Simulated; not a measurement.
# Pb2MnPTe4, a composed functional: a self-consistent calculation at fixed positions

Program: an electronic-structure code (development build), plane waves with its own PAW datasets. The cell is a known structure type with other elements put in, at an estimated volume. It was generated, and needn't be a real material.

## Input

Lengths are in Å, energies in eV and positions fractional. Keys for the starting density, mixing and convergence are left out.

```yaml
crystal:
  lattice:
    - [-4.200141, 4.200141, 3.482032]
    - [4.200141, -4.200141, 3.482032]
    - [4.200141, 4.200141, -3.482032]
  atoms:
    - { symbol: Pb, position: [0.5, 0.0, 0.5] }
    - { symbol: Pb, position: [0.0, 0.5, 0.5] }
    - { symbol: Mn, position: [0.5, 0.5, 0.0] }
    - { symbol: P, position: [0.0, 0.0, 0.0] }
    - { symbol: Te, position: [0.40448, 0.40448, 0.34576] }
    - { symbol: Te, position: [0.59552, 0.94128, 0.0] }
    - { symbol: Te, position: [0.05872, 0.05872, 0.65424] }
    - { symbol: Te, position: [0.94128, 0.59552, 0.0] }
kpoints:
  mp_grid: { grid: [4, 4, 3], shift: [0.0, 0.0, 0.0] }
magnetization:
  spin_polarized: false
scf:
  occupations: { method: fermi_dirac }
  lower_state_search: "off"
hamiltonian:
  pseudopotentials: { kind: paw }
  xc:
    exchange: { pbe: { weight: 1.0, kappa: 1.122, mu: 0.2338 } }
    correlation: pbesol
basis:
  ecutwfc: 420
```

## Result

- Free energy: -56617.4807 eV per cell, -7077.1851 eV per atom (its zero depends on the PAW datasets)
- Energy extrapolated to zero smearing: -56617.3001 eV per cell
- Valence electrons: 112
- k-points at the start of the run: 17
- Spin: not polarised

Electrons near each atom are the smooth valence density's integral over a sphere (radii in Å: Pb 1.40, Mn 1.40, P 1.39, Te 1.40). The spheres may overlap, only waves up to 11 Å⁻¹ are summed, and the values aren't ionic charges.

| Atom | Electrons |
|---|---|
| Pb 1 | 11.84 |
| Pb 2 | 11.84 |
| Mn 3 | 14.09 |
| P 4 | 4.37 |
| Te 5 | 14.07 |
| Te 6 | 14.07 |
| Te 7 | 14.07 |
| Te 8 | 14.07 |

Long-wave Fourier components of the smooth valence density, as its integral over the cell times exp(-iG·r), in electrons:

| h k l | d, Å | Re | Im |
|---|---|---|---|
| 0 0 1 | 5.940 | 6.02 | 0.00 |
| 1 -1 0 | 5.940 | 6.02 | 0.00 |
| 0 1 0 | 5.361 | -6.80 | 0.00 |
| 0 1 -1 | 5.361 | -6.80 | 0.00 |
| 1 0 0 | 5.361 | -6.80 | 0.00 |
| 1 0 -1 | 5.361 | -6.80 | 0.00 |
| 1 -1 1 | 4.200 | 7.81 | 0.00 |
| 1 -1 -1 | 4.200 | 7.81 | 0.00 |
| 1 1 -1 | 3.482 | -10.7 | 0.00 |
| 0 1 1 | 3.306 | -10.2 | 29.4 |
| 0 1 -2 | 3.306 | -10.2 | 29.5 |
| 1 0 1 | 3.306 | -10.2 | 29.4 |
| 1 0 -2 | 3.306 | -10.2 | 29.5 |
| 1 -2 0 | 3.306 | -10.2 | 29.5 |

This state isn't known to be the ground state.
